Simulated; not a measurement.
# Cu11Sb3, PBE: a self-consistent calculation at fixed positions

Program: an electronic-structure code (development build), plane waves with its own PAW datasets. The cell is strained, with displaced atoms. It was generated, and needn't be a real material.

## Input

Lengths are in Å, energies in eV and positions fractional. Keys for the starting density, mixing and convergence are left out.

```yaml
crystal:
  lattice:
    - [-4.386517, 0.031644, 0.095625]
    - [-0.104471, -0.112507, 4.739737]
    - [-0.122051, 9.546283, 2.142663]
  atoms:
    - { symbol: Cu, position: [0.494507, 0.326612, 0.162205] }
    - { symbol: Cu, position: [0.5035, 0.403918, 0.84272] }
    - { symbol: Cu, position: [0.044367, 0.120521, 0.963586] }
    - { symbol: Cu, position: [0.543194, 0.104056, 0.422007] }
    - { symbol: Cu, position: [0.48156, 0.592444, 0.5608] }
    - { symbol: Sb, position: [0.075667, 0.967871, 0.28108] }
    - { symbol: Sb, position: [0.024006, 0.311854, 0.669271] }
    - { symbol: Cu, position: [0.039327, 0.589315, 0.116227] }
    - { symbol: Cu, position: [0.006147, 0.692563, 0.862275] }
    - { symbol: Cu, position: [0.026392, 0.445504, 0.409343] }
    - { symbol: Cu, position: [0.017112, 0.816045, 0.588245] }
    - { symbol: Sb, position: [0.432505, 0.829252, 0.99802] }
    - { symbol: Cu, position: [0.568691, 0.6725, 0.303644] }
    - { symbol: Cu, position: [0.530534, 0.994443, 0.724851] }
kpoints:
  mp_grid: { grid: [4, 4, 2], shift: [0.0, 0.5, 0.0] }
magnetization:
  spin_polarized: false
scf:
  occupations: { method: fermi_dirac }
  lower_state_search: "off"
hamiltonian:
  pseudopotentials: { kind: paw }
  xc: pbe
basis:
  ecutwfc: 420
```

## Result

- Free energy: -92325.7591 eV per cell, -6594.6971 eV per atom (its zero depends on the PAW datasets)
- Energy extrapolated to zero smearing: -92325.7090 eV per cell
- Valence electrons: 254
- k-points at the start of the run: 16
- Spin: not polarised

Electrons near each atom are the smooth valence density's integral over a sphere (radii in Å: Cu 1.40, Sb 1.40). The spheres may overlap, only waves up to 11 Å⁻¹ are summed, and the values aren't ionic charges.

| Atom | Electrons |
|---|---|
| Cu 1 | 18.70 |
| Cu 2 | 18.59 |
| Cu 3 | 18.92 |
| Cu 4 | 18.55 |
| Cu 5 | 18.71 |
| Sb 6 | 13.31 |
| Sb 7 | 13.39 |
| Cu 8 | 18.89 |
| Cu 9 | 18.78 |
| Cu 10 | 18.73 |
| Cu 11 | 18.84 |
| Sb 12 | 13.66 |
| Cu 13 | 18.83 |
| Cu 14 | 18.63 |

Long-wave Fourier components of the smooth valence density, as its integral over the cell times exp(-iG·r), in electrons:

| h k l | d, Å | Re | Im |
|---|---|---|---|
| 0 0 1 | 9.594 | -5.63 | 3.05 |
| 0 0 2 | 4.797 | 1.68 | 10.5 |
| 0 1 0 | 4.647 | -17.9 | 14.7 |
| 0 1 1 | 4.544 | -2.53 | 7.13 |
| 1 0 0 | 4.383 | -4.63 | -13.0 |
| 1 0 1 | 4.011 | 12.3 | -6.80 |
| 1 0 -1 | 3.963 | 11.8 | -16.4 |
| 0 1 -1 | 3.894 | 2.71 | -18.2 |
| 0 1 2 | 3.720 | 9.05 | 10.2 |
| 1 0 2 | 3.262 | 14.1 | -15.8 |
| 1 1 0 | 3.253 | -1.81 | 17.1 |
| 1 1 1 | 3.231 | 2.57 | 5.48 |
| 1 0 -2 | 3.210 | 30.7 | -7.34 |
| 0 0 3 | 3.198 | -0.43 | 7.56 |

This state isn't known to be the ground state.
